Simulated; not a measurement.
# HoIn, PBE: a self-consistent calculation at fixed positions

Program: an electronic-structure code (development build), plane waves with its own PAW datasets. The cell is strained, with displaced atoms. It was generated, and needn't be a real material.

## Input

Lengths are in Å, energies in eV and positions fractional. Keys for the starting density, mixing and convergence are left out.

```yaml
crystal:
  lattice:
    - [3.915156, 0.089509, -0.049097]
    - [0.089509, 3.849574, -0.026435]
    - [-0.049097, -0.026435, 3.835474]
  atoms:
    - { symbol: Ho, position: [0.012023, 0.046895, 0.9877] }
    - { symbol: In, position: [0.547634, 0.496452, 0.531091] }
kpoints:
  mp_grid: { grid: [5, 5, 5], shift: [0.0, 0.0, 0.5] }
magnetization:
  spin_polarized: true
scf:
  occupations: { method: fermi_dirac }
hamiltonian:
  pseudopotentials: { kind: paw }
  xc: pbe
basis:
  ecutwfc: 420
```

## Result

- Free energy: -16918.0736 eV per cell, -8459.0368 eV per atom (its zero depends on the PAW datasets)
- Energy extrapolated to zero smearing: -16918.0058 eV per cell
- Valence electrons: 34
- k-points at the start of the run: 63
- Spin: collinear
- Total spin moment of the cell: about 3.5 μB

Electrons near each atom are the smooth valence density's integral over a sphere (radii in Å: Ho 1.40, In 1.40). The spheres may overlap, only waves up to 11 Å⁻¹ are summed, and the values aren't ionic charges. The spin moments are the program's own, from other spheres that don't overlap.

| Atom | Electrons | Spin moment, μB |
|---|---|---|
| Ho 1 | 18.84 | 3.46 |
| In 2 | 11.49 | -0.01 |

Long-wave Fourier components of the smooth valence density, as its integral over the cell times exp(-iG·r), in electrons:

| h k l | d, Å | Re | Im |
|---|---|---|---|
| 1 0 0 | 3.911 | 6.85 | 1.56 |
| 0 1 0 | 3.846 | 5.76 | -4.76 |
| 0 0 1 | 3.834 | 6.56 | 3.00 |
| 1 1 0 | 2.807 | 18.8 | -6.60 |
| 1 0 -1 | 2.773 | 19.6 | -2.68 |
| 0 1 -1 | 2.733 | 18.5 | -3.09 |
| 1 0 1 | 2.705 | 18.5 | -3.22 |
| 0 1 1 | 2.698 | 18.9 | -3.87 |
| 1 -1 0 | 2.682 | 18.5 | 0.56 |
| 1 1 -1 | 2.295 | 4.29 | -4.30 |
| 1 1 1 | 2.236 | 5.41 | -0.61 |
| 1 -1 -1 | 2.206 | 5.15 | 2.17 |
| 1 -1 1 | 2.189 | 5.44 | 5.68 |
| 2 0 0 | 1.956 | 12.8 | -3.96 |

This state isn't known to be the ground state. An open f shell has many self-consistent states, and a run often ends in a higher one.
